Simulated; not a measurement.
# As6Sn2, RPBE: a self-consistent calculation at fixed positions

Program: an electronic-structure code (development build), plane waves with its own PAW datasets. The cell is a known structure type with other elements put in, at an estimated volume, with no exact symmetry. It was generated, and needn't be a real material.

## Input

Lengths are in Å, energies in eV and positions fractional. Keys for the starting density, mixing and convergence are left out.

```yaml
crystal:
  lattice:
    - [3.82907264, 2.06726521, 3.5899214]
    - [-4.03802202, 2.20646994, 3.72529181]
    - [0.01608038, -4.1880147, 3.605502]
  atoms:
    - { symbol: As, position: [0.772682, 0.255594, 0.76941] }
    - { symbol: As, position: [0.775153, 0.784983, 0.20724] }
    - { symbol: As, position: [0.223173, 0.807302, 0.78318] }
    - { symbol: As, position: [0.247019, 0.758601, 0.176891] }
    - { symbol: As, position: [0.717329, 0.211926, 0.180184] }
    - { symbol: As, position: [0.200837, 0.210708, 0.785935] }
    - { symbol: Sn, position: [0.282179, 0.230686, 0.26865] }
    - { symbol: Sn, position: [0.813989, 0.71163, 0.698345] }
kpoints:
  mp_grid: { grid: [3, 3, 4], shift: [0.0, 0.5, 0.5] }
magnetization:
  spin_polarized: false
scf:
  occupations: { method: fermi_dirac }
  lower_state_search: "off"
hamiltonian:
  pseudopotentials: { kind: paw }
  xc: rpbe
basis:
  ecutwfc: 420
```

## Result

- Free energy: -41234.7865 eV per cell, -5154.3483 eV per atom (its zero depends on the PAW datasets)
- Energy extrapolated to zero smearing: -41234.7389 eV per cell
- Valence electrons: 118
- k-points at the start of the run: 18
- Spin: not polarised

Electrons near each atom are the smooth valence density's integral over a sphere (radii in Å: As 1.40, Sn 1.40). The spheres may overlap, only waves up to 11 Å⁻¹ are summed, and the values aren't ionic charges.

| Atom | Electrons |
|---|---|
| As 1 | 14.24 |
| As 2 | 14.00 |
| As 3 | 14.42 |
| As 4 | 14.17 |
| As 5 | 14.35 |
| As 6 | 14.15 |
| Sn 7 | 12.30 |
| Sn 8 | 12.28 |

Long-wave Fourier components of the smooth valence density, as its integral over the cell times exp(-iG·r), in electrons:

| h k l | d, Å | Re | Im |
|---|---|---|---|
| 0 1 0 | 5.864 | 12.8 | -0.66 |
| 1 0 0 | 5.577 | 9.86 | -0.45 |
| 0 0 1 | 5.434 | 16.9 | 1.80 |
| 0 1 1 | 4.241 | 8.33 | -2.92 |
| 1 0 1 | 4.176 | 3.27 | 10.6 |
| 1 1 0 | 4.162 | 4.67 | 0.86 |
| 1 -1 0 | 3.930 | -4.37 | -12.6 |
| 0 1 -1 | 3.772 | -0.04 | 2.23 |
| 1 0 -1 | 3.659 | -3.37 | -14.7 |
| 1 1 1 | 3.638 | 29.2 | 4.22 |
| 1 -1 1 | 3.206 | -4.42 | -0.73 |
| 1 -1 -1 | 3.163 | -16.0 | 2.81 |
| 1 1 -1 | 3.048 | -4.77 | -3.00 |
| 0 2 0 | 2.932 | -68.4 | -2.34 |

This state isn't known to be the ground state.
